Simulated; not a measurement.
# BRh, PBE: a self-consistent calculation at fixed positions

Program: an electronic-structure code (development build), plane waves with its own PAW datasets. The system is an isolated atom, molecule or cluster in a periodic box.

## Input

Lengths are in Å, energies in eV and positions fractional. Keys for the starting density, mixing and convergence are left out.

```yaml
crystal:
  lattice:
    - [13.196551, 0.0, 0.0]
    - [0.0, 11.425572, 0.0]
    - [0.0, 0.0, 11.589066]
  atoms:
    - { symbol: B, position: [0.42377378, 0.490966806, 0.512579153], spin: 1.0 }
    - { symbol: Rh, position: [0.57622622, 0.509033194, 0.487420847], spin: 3.0 }
kpoints:
  mp_grid: { grid: [1, 1, 1], shift: [0.0, 0.0, 0.0] }
magnetization:
  spin_polarized: true
scf:
  occupations: { method: gaussian, width: 0.0239 }
hamiltonian:
  pseudopotentials: { kind: paw }
  xc: pbe
basis:
  ecutwfc: 420
```

## Result

- Free energy: -6551.7140 eV per cell, -3275.8570 eV per atom (its zero depends on the PAW datasets)
- Energy extrapolated to zero smearing: -6551.7140 eV per cell
- Valence electrons: 20
- k-points at the start of the run: 1
- Spin: collinear, with every site's spin moment under 0.01 μB

Electrons near each atom are the smooth valence density's integral over a sphere (radii in Å: B 1.15, Rh 1.40). The spheres may overlap, only waves up to 11 Å⁻¹ are summed, and the values aren't ionic charges.

| Atom | Electrons |
|---|---|
| B 1 | 2.22 |
| Rh 2 | 15.99 |

Long-wave Fourier components of the smooth valence density, as its integral over the cell times exp(-iG·r), in electrons:

| h k l | d, Å | Re | Im |
|---|---|---|---|
| 1 0 0 | 13.197 | -17.3 | 6.12 |
| 0 0 1 | 11.589 | -19.2 | -1.04 |
| 0 1 0 | 11.426 | -19.2 | 0.75 |
| 1 0 1 | 8.708 | 17.2 | -5.04 |
| 1 0 -1 | 8.708 | 15.9 | -6.86 |
| 1 1 0 | 8.638 | 16.1 | -6.61 |
| 1 -1 0 | 8.638 | 17.0 | -5.30 |
| 0 1 1 | 8.136 | 18.5 | 0.29 |
| 0 1 -1 | 8.136 | 18.3 | -1.74 |
| 1 1 1 | 6.926 | -16.2 | 5.57 |
| 1 1 -1 | 6.926 | -14.7 | 7.29 |
| 1 -1 1 | 6.926 | -16.9 | 4.25 |
| 1 -1 -1 | 6.926 | -15.8 | 6.07 |
| 2 0 0 | 6.598 | 10.4 | -10.3 |

This state isn't known to be the ground state.
